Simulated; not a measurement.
# Ni3Mo3Ir3, a composed functional: a self-consistent calculation at fixed positions

Program: an electronic-structure code (development build), plane waves with its own PAW datasets. The cell is a known structure type with other elements put in, at an estimated volume. It was generated, and needn't be a real material.

## Input

Lengths are in Å, energies in eV and positions fractional. Keys for the starting density, mixing and convergence are left out.

```yaml
crystal:
  lattice:
    - [2.848485, 4.933715, 0.0]
    - [-2.848485, 4.933715, 0.0]
    - [0.0, 0.0, 3.600337]
  atoms:
    - { symbol: Ni, position: [0.25034, 0.74966, 0.0] }
    - { symbol: Ni, position: [0.74966, 0.0, 0.0] }
    - { symbol: Ni, position: [0.0, 0.25034, 0.0] }
    - { symbol: Mo, position: [0.58647, 0.41353, 0.5] }
    - { symbol: Mo, position: [0.41353, 0.0, 0.5] }
    - { symbol: Mo, position: [0.0, 0.58647, 0.5] }
    - { symbol: Ir, position: [0.33333, 0.33334, 0.0] }
    - { symbol: Ir, position: [0.66667, 0.66666, 0.0] }
    - { symbol: Ir, position: [0.0, 0.0, 0.5] }
kpoints:
  mp_grid: { grid: [4, 4, 5], shift: [0.0, 0.0, 0.5] }
magnetization:
  spin_polarized: false
scf:
  occupations: { method: fermi_dirac, width: 0.0106 }
  lower_state_search: "off"
hamiltonian:
  pseudopotentials: { kind: paw }
  xc: { exchange: r2scan, correlation: pbe }
basis:
  ecutwfc: 500
```

## Result

- Free energy: -68266.0621 eV per cell, -7585.1180 eV per atom (its zero depends on the PAW datasets)
- Energy extrapolated to zero smearing: -68266.0611 eV per cell
- Valence electrons: 147
- k-points at the start of the run: 12
- Spin: not polarised

Electrons near each atom are the smooth valence density's integral over a sphere (radii in Å: Ni 1.38, Mo 1.40, Ir 1.40). The spheres may overlap, only waves up to 11 Å⁻¹ are summed, and the values aren't ionic charges.

| Atom | Electrons |
|---|---|
| Ni 1 | 19.35 |
| Ni 2 | 19.35 |
| Ni 3 | 19.35 |
| Mo 4 | 13.48 |
| Mo 5 | 13.48 |
| Mo 6 | 13.48 |
| Ir 7 | 17.31 |
| Ir 8 | 17.31 |
| Ir 9 | 17.23 |

Long-wave Fourier components of the smooth valence density, as its integral over the cell times exp(-iG·r), in electrons:

| h k l | d, Å | Re | Im |
|---|---|---|---|
| 1 1 0 | 4.934 | 8.17 | 0.00 |
| 0 1 0 | 4.934 | 8.17 | 0.00 |
| 1 0 0 | 4.934 | 8.17 | 0.00 |
| 0 0 1 | 3.600 | 28.4 | 0.00 |
| 0 1 1 | 2.908 | -0.68 | 0.00 |
| 0 1 -1 | 2.908 | -0.68 | 0.00 |
| 1 0 1 | 2.908 | -0.68 | 0.00 |
| 1 0 -1 | 2.908 | -0.68 | 0.00 |
| 1 1 1 | 2.908 | -0.68 | 0.00 |
| 1 1 -1 | 2.908 | -0.68 | 0.00 |
| 1 2 0 | 2.849 | 5.97 | 12.6 |
| 1 -1 0 | 2.849 | 5.97 | 12.6 |
| 2 1 0 | 2.849 | 5.97 | -12.6 |
| 2 2 0 | 2.467 | -0.47 | 0.00 |

This state isn't known to be the ground state.
